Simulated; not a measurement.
# BiAgN2Cl5, a composed functional: a self-consistent calculation at fixed positions

Program: an electronic-structure code (development build), plane waves with its own PAW datasets. The cell is a crystal's, with a point defect. It was generated, and needn't be a real material.

## Input

Lengths are in Å, energies in eV and positions fractional. Keys for the starting density, mixing and convergence are left out.

```yaml
crystal:
  lattice:
    - [0.01395, 4.992135, 4.899025]
    - [4.686735, 0.152373, 4.760602]
    - [4.74624, 4.913217, 0.092868]
  atoms:
    - { symbol: Bi, position: [0.997321, 0.978846, 0.955678] }
    - { symbol: Ag, position: [0.524953, 0.473716, 0.522275] }
    - { symbol: "N", position: [0.735849, 0.805145, 0.722496] }
    - { symbol: "N", position: [0.257383, 0.21944, 0.277716] }
    - { symbol: Cl, position: [0.736395, 0.744405, 0.270496] }
    - { symbol: Cl, position: [0.263161, 0.224695, 0.735204] }
    - { symbol: Cl, position: [0.251644, 0.758548, 0.753427] }
    - { symbol: Cl, position: [0.71989, 0.260529, 0.763184] }
    - { symbol: Cl, position: [0.215316, 0.794505, 0.27396] }
kpoints:
  mp_grid: { grid: [2, 2, 2], shift: [0, 0, 0] }
magnetization:
  spin_polarized: false
scf:
  occupations: { method: fermi_dirac, width: 0.0432 }
hamiltonian:
  pseudopotentials: { kind: paw }
  xc:
    exchange: pbe
    correlation: pbe
    exx: { coeff: 0.296, omega: 0.267 }
total_charge: -2
basis:
  ecutwfc: 420
```

## Result

The hybrid ran on the mesh above. Its free energy and density were then corrected to a 3×4×4 mesh, by adding the change that a PBE run showed between the two meshes.

- Free energy: -26138.0205 eV per cell, -2904.2245 eV per atom (its zero depends on the PAW datasets)
- Valence electrons: 81
- k-points at the start of the run: 8
- Spin: not polarised

Electrons near each atom are the smooth valence density's integral over a sphere (radii in Å: Bi 1.40, Ag 1.40, N 1.02, Cl 1.28). The spheres may overlap, only waves up to 11 Å⁻¹ are summed, and the values aren't ionic charges.

| Atom | Electrons |
|---|---|
| Bi 1 | 13.46 |
| Ag 2 | 18.49 |
| N 3 | 4.22 |
| N 4 | 4.22 |
| Cl 5 | 6.46 |
| Cl 6 | 6.39 |
| Cl 7 | 6.76 |
| Cl 8 | 6.62 |
| Cl 9 | 6.28 |

Long-wave Fourier components of the smooth valence density, as its integral over the cell times exp(-iG·r), in electrons:

| h k l | d, Å | Re | Im |
|---|---|---|---|
| 1 1 1 | 5.625 | -5.79 | 13.1 |
| 1 0 0 | 5.604 | -5.91 | -2.84 |
| 0 0 1 | 5.487 | -8.07 | 11.2 |
| 0 1 0 | 5.396 | 0.07 | 4.17 |
| 1 0 1 | 4.872 | 22.8 | -2.92 |
| 1 1 0 | 4.779 | 23.5 | 1.18 |
| 0 1 1 | 4.709 | 32.4 | 3.65 |
| 2 1 1 | 3.497 | 16.0 | -2.41 |
| 1 1 2 | 3.413 | 23.3 | 4.25 |
| 1 0 -1 | 3.371 | 25.0 | -0.02 |
| 1 -1 0 | 3.360 | 24.9 | -8.47 |
| 1 2 1 | 3.337 | 23.8 | 1.30 |
| 0 1 -1 | 3.333 | 15.5 | 1.82 |
| 2 1 2 | 2.973 | -4.69 | 13.7 |

This state isn't known to be the ground state.
